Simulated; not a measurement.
# SnMgS4Cu2, r2SCAN +U with spin-orbit coupling: a self-consistent calculation at fixed positions

Program: an electronic-structure code (development build), plane waves with its own PAW datasets. The cell is a crystal's, with a point defect. It was generated, and needn't be a real material.

## Input

Lengths are in Å, energies in eV and positions fractional. Keys for the starting density, mixing and convergence are left out.

```yaml
crystal:
  lattice:
    - [-0.000876, 5.42466, -0.065047]
    - [5.427227, -0.000876, -0.032536]
    - [2.745705, 2.776926, -5.387651]
  atoms:
    - { symbol: Sn, position: [0.515553, 0.524657, 0.983976] }
    - { symbol: Mg, position: [0.015936, 0.029405, 0.00252] }
    - { symbol: S, position: [0.417987, 0.405095, 0.687883] }
    - { symbol: S, position: [0.602797, 0.087304, 0.330255] }
    - { symbol: S, position: [0.89524, 0.811734, 0.745852] }
    - { symbol: S, position: [0.123966, 0.622245, 0.242428] }
    - { symbol: Cu, position: [0.73557, 0.319623, 0.522309], spin: 1, spin_axis: [0.41263, 0.41733, -0.80967] }
    - { symbol: Cu, position: [0.286286, 0.721176, 0.514984], spin: 1, spin_axis: [0.41263, 0.41733, -0.80967] }
kpoints:
  mp_grid: { grid: [4, 4, 4], shift: [0.0, 0.5, 0.5] }
magnetization:
  noncollinear: true
  spin_orbit: true
scf:
  occupations: { method: fermi_dirac, width: 0.1235 }
hamiltonian:
  pseudopotentials: { kind: paw_fr }
  xc: r2scan
  hubbard:
    projectors: all-electron-ortho-atomic
    sites: [{ species: Cu, l: d, u: 6.92, j: 0.98 }]
basis:
  ecutwfc: 500
```

## Result

- Free energy: -24836.6778 eV per cell, -3104.5847 eV per atom (its zero depends on the PAW datasets)
- Energy extrapolated to zero smearing: -24836.6775 eV per cell
- Valence electrons: 86
- k-points at the start of the run: 64
- Spin: spinor wavefunctions, with every site's spin moment under 0.01 μB

Electrons near each atom are the smooth valence density's integral over a sphere (radii in Å: Sn 1.40, Mg 1.40, S 1.32, Cu 1.40). The spheres may overlap, only waves up to 11 Å⁻¹ are summed, and the values aren't ionic charges.

| Atom | Electrons |
|---|---|
| Sn 1 | 12.56 |
| Mg 2 | 9.03 |
| S 3 | 6.47 |
| S 4 | 5.45 |
| S 5 | 5.69 |
| S 6 | 5.59 |
| Cu 7 | 19.44 |
| Cu 8 | 19.35 |

Eigenvalues of the Hubbard occupation matrices (spin and orbital together):

- Cu 7 3d: 0.97 0.97 0.98 0.98 0.98 0.98 0.99 0.99 0.99 0.99
- Cu 8 3d: 0.97 0.97 0.98 0.98 0.98 0.98 0.99 0.99 0.99 0.99

Long-wave Fourier components of the smooth valence density, as the integral over the cell of the density times exp(-iG·r), in electrons:

| h k l | d, Å | Re | Im |
|---|---|---|---|
| 0 0 1 | 5.337 | -18.4 | 5.24 |
| 1 0 1 | 4.883 | 3.80 | -2.65 |
| 0 1 1 | 4.862 | 6.67 | -3.55 |
| 0 1 0 | 4.814 | -14.1 | 3.85 |
| 1 0 0 | 4.789 | -8.59 | 0.68 |
| 1 -1 0 | 3.837 | -11.7 | -2.29 |
| 1 1 1 | 3.835 | -13.0 | 4.90 |
| 1 1 2 | 3.153 | 42.3 | -25.7 |
| 1 -1 1 | 3.128 | 44.2 | 10.7 |
| 1 -1 -1 | 3.103 | 39.3 | -5.51 |
| 1 1 0 | 3.077 | 42.8 | 0.85 |
| 1 0 2 | 3.009 | -7.68 | -0.98 |
| 0 1 2 | 2.992 | -9.02 | 2.89 |
| 0 1 -1 | 2.959 | 7.51 | 3.20 |

This state isn't known to be the ground state.
